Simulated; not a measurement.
# Eu6P2S8, PBE: a self-consistent calculation at fixed positions

Program: an electronic-structure code (development build), plane waves with its own PAW datasets. The cell is a known structure type with other elements put in, then strained and with its atoms displaced. It was generated, and needn't be a real material.

## Input

Lengths are in Å, energies in eV and positions fractional. Keys for the starting density, mixing and convergence are left out.

```yaml
crystal:
  lattice:
    - [7.539928, -0.004918, -0.035529]
    - [-0.004918, 7.310012, -0.036032]
    - [-0.036165, -0.036677, 7.485451]
  atoms:
    - { symbol: Eu, position: [0.975553, 0.521065, 0.418124] }
    - { symbol: Eu, position: [0.51041, 0.997678, 0.563663] }
    - { symbol: Eu, position: [0.521341, 0.005919, 0.062078] }
    - { symbol: Eu, position: [0.004188, 0.490563, 0.939484] }
    - { symbol: Eu, position: [0.018221, 0.989322, 0.967651] }
    - { symbol: Eu, position: [0.510482, 0.520289, 0.507617] }
    - { symbol: P, position: [0.00856, 0.996069, 0.512278] }
    - { symbol: P, position: [0.489455, 0.513127, 0.022811] }
    - { symbol: S, position: [0.323257, 0.350469, 0.154571] }
    - { symbol: S, position: [0.352556, 0.660247, 0.846846] }
    - { symbol: S, position: [0.689208, 0.639334, 0.17454] }
    - { symbol: S, position: [0.656983, 0.316766, 0.824723] }
    - { symbol: S, position: [0.809244, 0.145544, 0.326683] }
    - { symbol: S, position: [0.856792, 0.849005, 0.634344] }
    - { symbol: S, position: [0.163807, 0.847123, 0.346422] }
    - { symbol: S, position: [0.170107, 0.174256, 0.664525] }
kpoints:
  mp_grid: { grid: [3, 3, 3], shift: [0.5, 0.5, 0.0] }
magnetization:
  spin_polarized: false
scf:
  occupations: { method: fermi_dirac }
  lower_state_search: "off"
hamiltonian:
  pseudopotentials: { kind: paw }
  xc: pbe
basis:
  ecutwfc: 420
```

## Result

- Free energy: -61298.4859 eV per cell, -3831.1554 eV per atom (its zero depends on the PAW datasets)
- Energy extrapolated to zero smearing: -61295.8387 eV per cell
- Valence electrons: 160
- k-points at the start of the run: 14
- Spin: not polarised

Electrons near each atom are the smooth valence density's integral over a sphere (radii in Å: Eu 1.40, P 1.39, S 1.32). The spheres may overlap, only waves up to 11 Å⁻¹ are summed, and the values aren't ionic charges.

| Atom | Electrons |
|---|---|
| Eu 1 | 14.78 |
| Eu 2 | 14.77 |
| Eu 3 | 14.74 |
| Eu 4 | 14.76 |
| Eu 5 | 14.76 |
| Eu 6 | 14.76 |
| P 7 | 5.76 |
| P 8 | 5.44 |
| S 9 | 5.51 |
| S 10 | 5.53 |
| S 11 | 5.47 |
| S 12 | 5.27 |
| S 13 | 5.29 |
| S 14 | 5.79 |
| S 15 | 5.50 |
| S 16 | 5.43 |

Long-wave Fourier components of the smooth valence density, as its integral over the cell times exp(-iG·r), in electrons:

| h k l | d, Å | Re | Im |
|---|---|---|---|
| 1 0 0 | 7.540 | -0.02 | 4.08 |
| 0 0 1 | 7.485 | -0.25 | 1.26 |
| 0 1 0 | 7.310 | 0.51 | 3.20 |
| 1 0 -1 | 5.337 | 7.87 | -4.96 |
| 1 0 1 | 5.287 | 14.2 | -4.27 |
| 0 1 -1 | 5.255 | 6.15 | -9.58 |
| 1 -1 0 | 5.252 | -10.2 | -2.28 |
| 1 1 0 | 5.245 | -10.2 | 0.89 |
| 0 1 1 | 5.204 | 10.1 | 0.25 |
| 1 1 -1 | 4.323 | -1.76 | -2.47 |
| 1 -1 1 | 4.300 | -4.25 | 6.80 |
| 1 -1 -1 | 4.298 | -0.24 | -0.98 |
| 1 1 1 | 4.268 | 0.37 | 7.22 |
| 2 0 0 | 3.770 | 58.1 | -5.56 |

This state isn't known to be the ground state.
